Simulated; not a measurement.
# Ag2Si2Eu, r2SCAN: a self-consistent calculation at fixed positions

Program: an electronic-structure code (development build), plane waves with its own PAW datasets. The cell is strained, with displaced atoms. It was generated, and needn't be a real material.

## Input

Lengths are in Å, energies in eV and positions fractional. Keys for the starting density, mixing and convergence are left out.

```yaml
crystal:
  lattice:
    - [-0.022873, 4.218626, 0.026613]
    - [4.179983, -0.022873, -0.006984]
    - [2.087056, 2.065483, -5.098464]
  atoms:
    - { symbol: Ag, position: [0.754968, 0.259693, 0.507125] }
    - { symbol: Ag, position: [0.30048, 0.797185, 0.477118] }
    - { symbol: Si, position: [0.31883, 0.36084, 0.250268] }
    - { symbol: Si, position: [0.656738, 0.606519, 0.749834] }
    - { symbol: Eu, position: [0.959309, 0.018337, 0.011258] }
kpoints:
  mp_grid: { grid: [5, 5, 4], shift: [0.0, 0.0, 0.0] }
magnetization:
  spin_polarized: false
scf:
  occupations: { method: fermi_dirac, width: 0.0352 }
  lower_state_search: standard
hamiltonian:
  pseudopotentials: { kind: paw }
  xc: r2scan
basis:
  ecutwfc: 500
```

## Result

- Free energy: -25259.5688 eV per cell, -5051.9138 eV per atom (its zero depends on the PAW datasets)
- Energy extrapolated to zero smearing: -25259.5604 eV per cell
- Valence electrons: 63
- k-points at the start of the run: 51
- Spin: not polarised

Electrons near each atom are the smooth valence density's integral over a sphere (radii in Å: Ag 1.40, Si 1.40, Eu 1.40). The spheres may overlap, only waves up to 11 Å⁻¹ are summed, and the values aren't ionic charges.

| Atom | Electrons |
|---|---|
| Ag 1 | 18.54 |
| Ag 2 | 18.51 |
| Si 3 | 3.76 |
| Si 4 | 3.59 |
| Eu 5 | 14.72 |

Long-wave Fourier components of the smooth valence density, as the integral over the cell of the density times exp(-iG·r), in electrons:

| h k l | d, Å | Re | Im |
|---|---|---|---|
| 0 0 1 | 5.108 | -18.9 | -2.57 |
| 1 0 0 | 3.916 | 5.32 | 3.58 |
| 1 0 1 | 3.882 | 9.55 | 1.73 |
| 0 1 1 | 3.873 | 8.11 | -2.36 |
| 0 1 0 | 3.864 | 12.2 | -2.25 |
| 1 -1 0 | 2.985 | -14.3 | 3.27 |
| 1 1 1 | 2.953 | -12.2 | 8.44 |
| 1 0 -1 | 2.666 | 14.6 | 1.64 |
| 0 1 2 | 2.644 | 7.53 | -1.92 |
| 0 1 -1 | 2.636 | 4.68 | 0.83 |
| 1 0 2 | 2.633 | 10.0 | 0.92 |
| 1 -1 -1 | 2.590 | 29.2 | 2.54 |
| 1 -1 1 | 2.565 | 30.2 | 3.59 |
| 1 1 0 | 2.564 | 27.8 | -6.36 |

This state isn't known to be the ground state. Spin polarisation was switched off, and a magnetic state may lie much lower.
